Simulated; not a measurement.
# CaSb2O6, PBE: a self-consistent calculation at fixed positions

Program: an electronic-structure code (development build), plane waves with its own PAW datasets. The cell is disordered. It was generated, and needn't be a real material.

## Input

Lengths are in Å, energies in eV and positions fractional. Keys for the starting density, mixing and convergence are left out.

```yaml
crystal:
  lattice:
    - [4.374209, -0.799754, 0.136547]
    - [0.010046, 5.013151, -0.06145]
    - [0.36915, 0.209245, 6.114659]
  atoms:
    - { symbol: Ca, position: [0.460113, 0.324618, 0.644284] }
    - { symbol: Sb, position: [0.083587, 0.567034, 0.038482] }
    - { symbol: Sb, position: [0.882121, 0.879805, 0.679896] }
    - { symbol: O, position: [0.247124, 0.125586, 0.079387] }
    - { symbol: O, position: [0.736169, 0.692313, 0.330957] }
    - { symbol: O, position: [0.62136, 0.775768, 0.045566] }
    - { symbol: O, position: [0.610229, 0.294802, 0.209993] }
    - { symbol: O, position: [0.900868, 0.076598, 0.300344] }
    - { symbol: O, position: [0.371007, 0.815164, 0.487794] }
kpoints:
  mp_grid: { grid: [4, 4, 3], shift: [0.0, 0.0, 0.5] }
magnetization:
  spin_polarized: false
scf:
  occupations: { method: fermi_dirac, width: 0.0496 }
  lower_state_search: "off"
hamiltonian:
  pseudopotentials: { kind: paw }
  xc: pbe
basis:
  ecutwfc: 420
```

## Result

- Free energy: -18173.6789 eV per cell, -2019.2977 eV per atom (its zero depends on the PAW datasets)
- Energy extrapolated to zero smearing: -18173.6627 eV per cell
- Valence electrons: 76
- k-points at the start of the run: 26
- Spin: not polarised

Electrons near each atom are the smooth valence density's integral over a sphere (radii in Å: Ca 1.40, Sb 1.40, O 0.95). The spheres may overlap, only waves up to 11 Å⁻¹ are summed, and the values aren't ionic charges.

| Atom | Electrons |
|---|---|
| Ca 1 | 8.39 |
| Sb 2 | 12.76 |
| Sb 3 | 12.94 |
| O 4 | 5.32 |
| O 5 | 5.33 |
| O 6 | 5.41 |
| O 7 | 5.29 |
| O 8 | 5.27 |
| O 9 | 5.40 |

Long-wave Fourier components of the smooth valence density, as its integral over the cell times exp(-iG·r), in electrons:

| h k l | d, Å | Re | Im |
|---|---|---|---|
| 0 0 1 | 6.104 | 3.41 | -5.22 |
| 0 1 0 | 4.930 | 2.68 | 10.1 |
| 1 0 0 | 4.360 | 3.39 | 6.19 |
| 0 1 1 | 3.908 | -13.2 | 2.54 |
| 0 1 -1 | 3.766 | -5.95 | -4.35 |
| 1 0 1 | 3.708 | 9.38 | -5.40 |
| 1 -1 0 | 3.605 | 10.7 | -3.01 |
| 1 0 -1 | 3.407 | 4.87 | -7.66 |
| 1 -1 1 | 3.169 | -6.48 | 9.08 |
| 0 0 2 | 3.052 | 1.84 | -17.7 |
| 1 -1 -1 | 3.043 | -10.3 | -6.08 |
| 1 1 0 | 3.007 | -4.12 | 12.6 |
| 1 1 1 | 2.793 | -22.8 | 0.81 |
| 0 1 2 | 2.640 | -10.3 | 8.67 |

This state isn't known to be the ground state.
